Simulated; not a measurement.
# O6Ti2Cl2Pt2, PBE: a self-consistent calculation at fixed positions

Program: an electronic-structure code (development build), plane waves with its own PAW datasets. The cell is a known structure type with other elements put in, then strained and with its atoms displaced. It was generated, and needn't be a real material.

## Input

Lengths are in Å, energies in eV and positions fractional. Keys for the starting density, mixing and convergence are left out.

```yaml
crystal:
  lattice:
    - [-0.018208, 3.898711, 0.003115]
    - [4.694527, -1.971794, -0.002612]
    - [-1.90459, 1.950795, -9.354217]
  atoms:
    - { symbol: O, position: [0.659939, 0.049848, 0.737618] }
    - { symbol: O, position: [0.378406, 0.973499, 0.251394] }
    - { symbol: Ti, position: [0.632619, 0.802408, 0.563034] }
    - { symbol: Ti, position: [0.39063, 0.186598, 0.430586] }
    - { symbol: O, position: [0.417396, 0.466383, 0.618923] }
    - { symbol: O, position: [0.557109, 0.537454, 0.385512] }
    - { symbol: Cl, position: [0.092306, 0.33206, 0.098439] }
    - { symbol: Cl, position: [0.889031, 0.674168, 0.897009] }
    - { symbol: Pt, position: [0.21569, 0.233057, 0.795834] }
    - { symbol: Pt, position: [0.753731, 0.758074, 0.206957] }
    - { symbol: O, position: [0.824435, 0.101655, 0.44409] }
    - { symbol: O, position: [0.1547, 0.895768, 0.568374] }
kpoints:
  mp_grid: { grid: [5, 4, 2], shift: [0.5, 0.5, 0.0] }
magnetization:
  spin_polarized: false
scf:
  occupations: { method: fermi_dirac }
  lower_state_search: "off"
hamiltonian:
  pseudopotentials: { kind: paw }
  xc: pbe
basis:
  ecutwfc: 420
```

## Result

- Free energy: -35608.7526 eV per cell, -2967.3961 eV per atom (its zero depends on the PAW datasets)
- Energy extrapolated to zero smearing: -35608.6040 eV per cell
- Valence electrons: 110
- k-points at the start of the run: 20
- Spin: not polarised

Electrons near each atom are the smooth valence density's integral over a sphere (radii in Å: O 0.95, Ti 1.40, Cl 1.28, Pt 1.40). The spheres may overlap, only waves up to 11 Å⁻¹ are summed, and the values aren't ionic charges.

| Atom | Electrons |
|---|---|
| O 1 | 5.63 |
| O 2 | 5.65 |
| Ti 3 | 12.69 |
| Ti 4 | 12.39 |
| O 5 | 5.75 |
| O 6 | 5.78 |
| Cl 7 | 6.06 |
| Cl 8 | 6.06 |
| Pt 9 | 16.55 |
| Pt 10 | 16.57 |
| O 11 | 5.75 |
| O 12 | 5.73 |

Long-wave Fourier components of the smooth valence density, as its integral over the cell times exp(-iG·r), in electrons:

| h k l | d, Å | Re | Im |
|---|---|---|---|
| 0 0 1 | 9.356 | -20.6 | 0.20 |
| 0 0 2 | 4.678 | -10.3 | -0.39 |
| 0 1 0 | 4.592 | 12.2 | -0.14 |
| 0 1 -1 | 4.490 | -25.9 | -0.88 |
| 0 1 1 | 3.833 | 5.97 | -0.13 |
| 0 1 -2 | 3.660 | -22.8 | 0.49 |
| 1 -1 1 | 3.587 | -9.25 | 1.37 |
| 1 0 0 | 3.565 | -12.0 | 1.92 |
| 1 -1 0 | 3.487 | 32.0 | 2.28 |
| 1 0 1 | 3.463 | 32.8 | 3.10 |
| 1 -1 2 | 3.227 | 5.30 | -0.67 |
| 1 0 -1 | 3.214 | 4.30 | -4.82 |
| 0 0 3 | 3.119 | -20.5 | 0.42 |
| 1 -1 -1 | 3.021 | 1.79 | -0.98 |

This state isn't known to be the ground state.
